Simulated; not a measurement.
# C2NH4, r2SCAN: a self-consistent calculation at fixed positions

Program: an electronic-structure code (development build), plane waves with its own PAW datasets. The system is an isolated atom, molecule or cluster in a periodic box.

## Input

Lengths are in Å, energies in eV and positions fractional. Keys for the starting density, mixing and convergence are left out.

```yaml
crystal:
  lattice:
    - [11.931893, 0.0, 0.0]
    - [0.0, 11.273063, 0.0]
    - [0.0, 0.0, 10.29307]
  atoms:
    - { symbol: C, position: [0.421292158, 0.445356438, 0.583782365], spin: 1.0 }
    - { symbol: "N", position: [0.533419888, 0.500486129, 0.576520583] }
    - { symbol: C, position: [0.557828204, 0.575086712, 0.478664811] }
    - { symbol: H, position: [0.362953791, 0.516204932, 0.571352367] }
    - { symbol: H, position: [0.416815797, 0.380688933, 0.516740211] }
    - { symbol: H, position: [0.489459349, 0.6013462, 0.416217635] }
    - { symbol: H, position: [0.637046209, 0.619311067, 0.47003014] }
kpoints:
  mp_grid: { grid: [1, 1, 1], shift: [0.0, 0.0, 0.0] }
magnetization:
  spin_polarized: true
scf:
  occupations: { method: fermi_dirac }
hamiltonian:
  pseudopotentials: { kind: paw }
  xc: r2scan
basis:
  ecutwfc: 500
```

## Result

- Free energy: -948.9625 eV per cell, -135.5661 eV per atom (its zero depends on the PAW datasets)
- Energy extrapolated to zero smearing: -948.9625 eV per cell
- Valence electrons: 17
- k-points at the start of the run: 1
- Spin: collinear
- Total spin moment of the cell: about 1.0 μB

Electrons near each atom are the smooth valence density's integral over a sphere (radii in Å: C 1.06, N 1.02, H 0.66). The spheres may overlap, only waves up to 11 Å⁻¹ are summed, and the values aren't ionic charges. The spin moments are the program's own, from other spheres that don't overlap.

| Atom | Electrons | Spin moment, μB |
|---|---|---|
| C 1 | 4.39 | 0.14 |
| N 2 | 5.22 | 0.03 |
| C 3 | 4.59 | 0.02 |
| H 4 | 0.90 | 0.01 |
| H 5 | 0.99 | 0.00 |
| H 6 | 0.89 | 0.00 |
| H 7 | 0.89 | 0.00 |

Long-wave Fourier components of the smooth valence density, as its integral over the cell times exp(-iG·r), in electrons:

| h k l | d, Å | Re | Im |
|---|---|---|---|
| 1 0 0 | 11.932 | -14.9 | 0.07 |
| 0 1 0 | 11.273 | -15.1 | 1.03 |
| 0 0 1 | 10.293 | -14.9 | 3.68 |
| 1 1 0 | 8.194 | 11.4 | -0.91 |
| 1 -1 0 | 8.194 | 15.1 | 0.93 |
| 1 0 1 | 7.794 | 14.0 | -3.44 |
| 1 0 -1 | 7.794 | 12.0 | 2.97 |
| 0 1 1 | 7.601 | 14.4 | -4.66 |
| 0 1 -1 | 7.601 | 11.9 | 2.50 |
| 1 1 1 | 6.411 | -11.8 | 4.04 |
| 1 1 -1 | 6.411 | -7.90 | -1.88 |
| 1 -1 1 | 6.411 | -13.0 | 2.49 |
| 1 -1 -1 | 6.411 | -13.4 | -4.09 |
| 2 0 0 | 5.966 | 9.67 | -0.48 |

This state isn't known to be the ground state.
